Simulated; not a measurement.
# LaRbO2, a composed functional: a self-consistent calculation at fixed positions

Program: an electronic-structure code (development build), plane waves with its own PAW datasets. The cell is a known structure type with other elements put in, at an estimated volume, with no exact symmetry. It was generated, and needn't be a real material.

## Input

Lengths are in Å, energies in eV and positions fractional. Keys for the starting density, mixing and convergence are left out.

```yaml
crystal:
  lattice:
    - [3.59045001, -0.01450468, -0.0066506]
    - [-1.80778642, 3.16828281, 0.04034779]
    - [-0.00327128, -2.03249835, 6.48632322]
  atoms:
    - { symbol: La, position: [0.458702, 0.979271, 0.498645] }
    - { symbol: Rb, position: [0.009582, 0.002288, 0.987015] }
    - { symbol: O, position: [0.220574, 0.445865, 0.6567] }
    - { symbol: O, position: [0.810541, 0.528109, 0.33939] }
kpoints:
  mp_grid: { grid: [6, 6, 3], shift: [0.0, 0.5, 0.5] }
magnetization:
  spin_polarized: false
scf:
  occupations: { method: methfessel_paxton, width: 0.04 }
  lower_state_search: "off"
hamiltonian:
  pseudopotentials: { kind: paw }
  xc: { exchange: { slater: 0.89, rpbe: 0.11 }, correlation: pbe }
basis:
  ecutwfc: 420
```

## Result

- Free energy: -10287.8229 eV per cell, -2571.9557 eV per atom (its zero depends on the PAW datasets)
- Energy extrapolated to zero smearing: -10287.8229 eV per cell
- Valence electrons: 32
- k-points at the start of the run: 54
- Spin: not polarised

Electrons near each atom are the smooth valence density's integral over a sphere (radii in Å: La 1.40, Rb 1.40, O 0.95). The spheres may overlap, only waves up to 11 Å⁻¹ are summed, and the values aren't ionic charges.

| Atom | Electrons |
|---|---|
| La 1 | 8.61 |
| Rb 2 | 7.47 |
| O 3 | 5.64 |
| O 4 | 5.65 |

Long-wave Fourier components of the smooth valence density, as the integral over the cell of the density times exp(-iG·r), in electrons:

| h k l | d, Å | Re | Im |
|---|---|---|---|
| 0 0 1 | 6.510 | -7.68 | 0.45 |
| 0 0 2 | 3.255 | 5.16 | 0.71 |
| 0 1 -1 | 3.108 | 2.92 | -0.73 |
| 1 -1 0 | 3.100 | -0.17 | -0.71 |
| 1 0 0 | 3.076 | 2.75 | -1.61 |
| 0 1 0 | 3.027 | -0.49 | -0.25 |
| 1 -1 1 | 2.970 | 0.72 | 1.94 |
| 1 0 -1 | 2.957 | -0.65 | 1.37 |
| 1 -1 -1 | 2.654 | 13.7 | -1.40 |
| 1 0 1 | 2.634 | 11.9 | 0.44 |
| 0 1 -2 | 2.625 | 11.7 | 0.05 |
| 0 1 1 | 2.485 | 5.95 | 0.35 |
| 1 -1 2 | 2.426 | 7.13 | -1.11 |
| 1 0 -2 | 2.424 | 5.95 | -1.98 |

This state isn't known to be the ground state.
